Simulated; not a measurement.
# Pt, a composed functional: a self-consistent calculation at fixed positions

Program: an electronic-structure code (development build), plane waves with its own PAW datasets. The cell is a known structure type with other elements put in, at an estimated volume. It was generated, and needn't be a real material.

## Input

Lengths are in Å, energies in eV and positions fractional. Keys for the starting density, mixing and convergence are left out.

```yaml
crystal:
  lattice:
    - [0.0, 1.965761, 1.965761]
    - [1.965761, 0.0, 1.965761]
    - [1.965761, 1.965761, 0.0]
  atoms:
    - { symbol: Pt, position: [0.0, 0.0, 0.0] }
kpoints:
  mp_grid: { grid: [8, 8, 8], shift: [0.0, 0.0, 0.0] }
magnetization:
  spin_polarized: false
scf:
  occupations: { method: tetrahedron }
  lower_state_search: "off"
hamiltonian:
  pseudopotentials: { kind: paw }
  xc:
    exchange: { pbe: { weight: 1.0, kappa: 1.143, mu: 0.1781 } }
    correlation: pbesol
basis:
  ecutwfc: 420
```

## Result

- Free energy: -12478.5491 eV per cell, -12478.5491 eV per atom (its zero depends on the PAW datasets)
- Valence electrons: 18
- k-points at the start of the run: 29
- Spin: not polarised

Electrons near each atom are the smooth valence density's integral over a sphere (radii in Å: Pt 1.40). The spheres may overlap, only waves up to 11 Å⁻¹ are summed, and the values aren't ionic charges.

| Atom | Electrons |
|---|---|
| Pt 1 | 17.07 |

Long-wave Fourier components of the smooth valence density, as its integral over the cell times exp(-iG·r), in electrons:

| h k l | d, Å | Re | Im |
|---|---|---|---|
| 0 1 0 | 2.270 | 7.78 | 0.00 |
| 1 0 0 | 2.270 | 7.78 | 0.00 |
| 1 1 1 | 2.270 | 7.78 | 0.00 |
| 0 0 1 | 2.270 | 7.78 | 0.00 |
| 1 1 0 | 1.966 | 6.18 | 0.00 |
| 0 1 1 | 1.966 | 6.18 | 0.00 |
| 1 0 1 | 1.966 | 6.18 | 0.00 |
| 0 1 -1 | 1.390 | 2.65 | 0.00 |
| 1 0 -1 | 1.390 | 2.65 | 0.00 |
| 1 2 1 | 1.390 | 2.65 | 0.00 |
| 1 -1 0 | 1.390 | 2.65 | 0.00 |
| 2 1 1 | 1.390 | 2.65 | 0.00 |
| 1 1 2 | 1.390 | 2.65 | 0.00 |
| 0 2 1 | 1.185 | 1.40 | 0.00 |

This state isn't known to be the ground state.
